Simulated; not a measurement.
# Fe2V4O8, PBE +U: a self-consistent calculation at fixed positions

Program: an electronic-structure code (development build), plane waves with its own PAW datasets. The cell is a known structure type with other elements put in, at an estimated volume. It was generated, and needn't be a real material.

## Input

Lengths are in Å, energies in eV and positions fractional. Keys for the starting density, mixing and convergence are left out.

```yaml
crystal:
  lattice:
    - [0.0, 4.1122634, 4.1122634]
    - [4.1122634, 0.0, 4.1122634]
    - [4.1122634, 4.1122634, 0.0]
  atoms:
    - { symbol: Fe, position: [0.0, 0.0, 0.0] }
    - { symbol: Fe, position: [0.25, 0.25, 0.25] }
    - { symbol: V, position: [0.625, 0.625, 0.625] }
    - { symbol: V, position: [0.125, 0.625, 0.625] }
    - { symbol: V, position: [0.625, 0.625, 0.125] }
    - { symbol: V, position: [0.625, 0.125, 0.625] }
    - { symbol: O, position: [0.3899, 0.3899, 0.3899] }
    - { symbol: O, position: [0.4197, 0.8601, 0.8601] }
    - { symbol: O, position: [0.3899, 0.3899, 0.8303] }
    - { symbol: O, position: [0.8601, 0.4197, 0.8601] }
    - { symbol: O, position: [0.8303, 0.3899, 0.3899] }
    - { symbol: O, position: [0.8601, 0.8601, 0.8601] }
    - { symbol: O, position: [0.3899, 0.8303, 0.3899] }
    - { symbol: O, position: [0.8601, 0.8601, 0.4197] }
kpoints:
  mp_grid: { grid: [4, 4, 4], shift: [0.0, 0.0, 0.0] }
magnetization:
  spin_polarized: true
scf:
  occupations: { method: fermi_dirac }
hamiltonian:
  pseudopotentials: { kind: paw }
  xc: pbe
  hubbard:
    projectors: all-electron-ortho-atomic
    sites:
      - { species: Fe, l: d, u_eff: 4.36 }
      - { species: V, l: d, u_eff: 4.28 }
basis:
  ecutwfc: 420
```

## Result

- Free energy: -25141.7838 eV per cell, -1795.8417 eV per atom (its zero depends on the PAW datasets)
- Energy extrapolated to zero smearing: -25141.7838 eV per cell
- Valence electrons: 132
- k-points at the start of the run: 36 (the crystal's symmetry wasn't imposed)
- Spin: collinear
- Total spin moment of the cell: about 0.0 μB

Electrons near each atom are the smooth valence density's integral over a sphere (radii in Å: Fe 1.40, V 1.40, O 0.95). The spheres may overlap, only waves up to 11 Å⁻¹ are summed, and the values aren't ionic charges. The spin moments are the program's own, from other spheres that don't overlap.

| Atom | Electrons | Spin moment, μB |
|---|---|---|
| Fe 1 | 15.68 | -3.25 |
| Fe 2 | 15.68 | -3.25 |
| V 3 | 13.45 | 1.47 |
| V 4 | 13.46 | 1.47 |
| V 5 | 13.46 | 1.47 |
| V 6 | 13.46 | 1.47 |
| O 7 | 5.89 | -0.03 |
| O 8 | 5.89 | -0.03 |
| O 9 | 5.89 | -0.03 |
| O 10 | 5.89 | -0.03 |
| O 11 | 5.89 | -0.03 |
| O 12 | 5.89 | -0.03 |
| O 13 | 5.89 | -0.03 |
| O 14 | 5.89 | -0.03 |

Long-wave Fourier components of the smooth valence density, as its integral over the cell times exp(-iG·r), in electrons:

| h k l | d, Å | Re | Im |
|---|---|---|---|
| 0 0 1 | 4.748 | -5.54 | 5.54 |
| 0 1 0 | 4.748 | -5.54 | 5.54 |
| 1 0 0 | 4.748 | -5.54 | 5.54 |
| 1 1 1 | 4.748 | -5.54 | -5.54 |
| 0 1 -1 | 2.908 | 23.5 | 0.00 |
| 1 0 -1 | 2.908 | 23.6 | 0.00 |
| 1 1 2 | 2.908 | 23.6 | 0.00 |
| 1 -1 0 | 2.908 | 23.6 | 0.00 |
| 1 2 1 | 2.908 | 23.6 | 0.00 |
| 2 1 1 | 2.908 | 23.5 | 0.00 |
| 0 1 2 | 2.480 | 19.2 | 19.2 |
| 0 2 1 | 2.480 | 19.2 | 19.2 |
| 1 0 2 | 2.480 | 19.0 | 19.0 |
| 1 1 -1 | 2.480 | 19.0 | -19.0 |

This state isn't known to be the ground state.
